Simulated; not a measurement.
# In6Bi3, r2SCAN: a self-consistent calculation at fixed positions

Program: an electronic-structure code (development build), plane waves with its own PAW datasets. The cell is a crystal's, with a point defect. It was generated, and needn't be a real material.

## Input

Lengths are in Å, energies in eV and positions fractional. Keys for the starting density, mixing and convergence are left out.

```yaml
crystal:
  lattice:
    - [6.993377, 0.116424, -0.070111]
    - [0.116424, 7.117262, 0.158552]
    - [-0.070111, 0.158552, 6.916986]
  atoms:
    - { symbol: In, position: [0.056136, 0.489374, 0.448785] }
    - { symbol: In, position: [0.94232, 0.44602, 0.075591] }
    - { symbol: In, position: [0.523891, 0.958587, 0.557757] }
    - { symbol: In, position: [0.000631, 0.974258, 0.540293] }
    - { symbol: In, position: [0.519133, 0.002518, 0.040342] }
    - { symbol: In, position: [0.49788, 0.49708, 0.031847] }
    - { symbol: Bi, position: [0.263138, 0.260963, 0.283089] }
    - { symbol: Bi, position: [0.26698, 0.778584, 0.75247] }
    - { symbol: Bi, position: [0.75685, 0.259899, 0.730807] }
kpoints:
  mp_grid: { grid: [3, 3, 3], shift: [0.0, 0.0, 0.5] }
magnetization:
  spin_polarized: false
scf:
  occupations: { method: fermi_dirac, width: 0.069 }
  lower_state_search: "off"
hamiltonian:
  pseudopotentials: { kind: paw }
  xc: r2scan
basis:
  ecutwfc: 500
```

## Result

- Free energy: -70899.8662 eV per cell, -7877.7629 eV per atom (its zero depends on the PAW datasets)
- Energy extrapolated to zero smearing: -70899.8356 eV per cell
- Valence electrons: 123
- k-points at the start of the run: 14
- Spin: not polarised

Electrons near each atom are the smooth valence density's integral over a sphere (radii in Å: In 1.40, Bi 1.40). The spheres may overlap, only waves up to 11 Å⁻¹ are summed, and the values aren't ionic charges.

| Atom | Electrons |
|---|---|
| In 1 | 11.56 |
| In 2 | 11.43 |
| In 3 | 11.46 |
| In 4 | 11.43 |
| In 5 | 11.32 |
| In 6 | 11.36 |
| Bi 7 | 13.07 |
| Bi 8 | 13.01 |
| Bi 9 | 12.85 |

Long-wave Fourier components of the smooth valence density, as its integral over the cell times exp(-iG·r), in electrons:

| h k l | d, Å | Re | Im |
|---|---|---|---|
| 0 1 0 | 7.109 | 0.76 | -13.5 |
| 1 0 0 | 6.989 | -3.13 | -9.91 |
| 0 0 1 | 6.911 | -4.25 | 6.13 |
| 0 1 1 | 5.072 | -32.5 | 12.6 |
| 1 1 0 | 5.070 | -6.60 | -4.34 |
| 1 0 -1 | 4.967 | -9.98 | 10.8 |
| 1 -1 0 | 4.902 | -30.3 | 6.11 |
| 1 0 1 | 4.863 | -31.5 | 3.38 |
| 0 1 -1 | 4.846 | -3.43 | -18.1 |
| 1 1 1 | 4.122 | 7.18 | 28.9 |
| 1 -1 -1 | 4.089 | -3.19 | 19.2 |
| 1 1 -1 | 4.055 | -0.82 | -42.8 |
| 1 -1 1 | 3.913 | -0.78 | -28.0 |
| 0 2 0 | 3.554 | 20.9 | 19.3 |

This state isn't known to be the ground state.
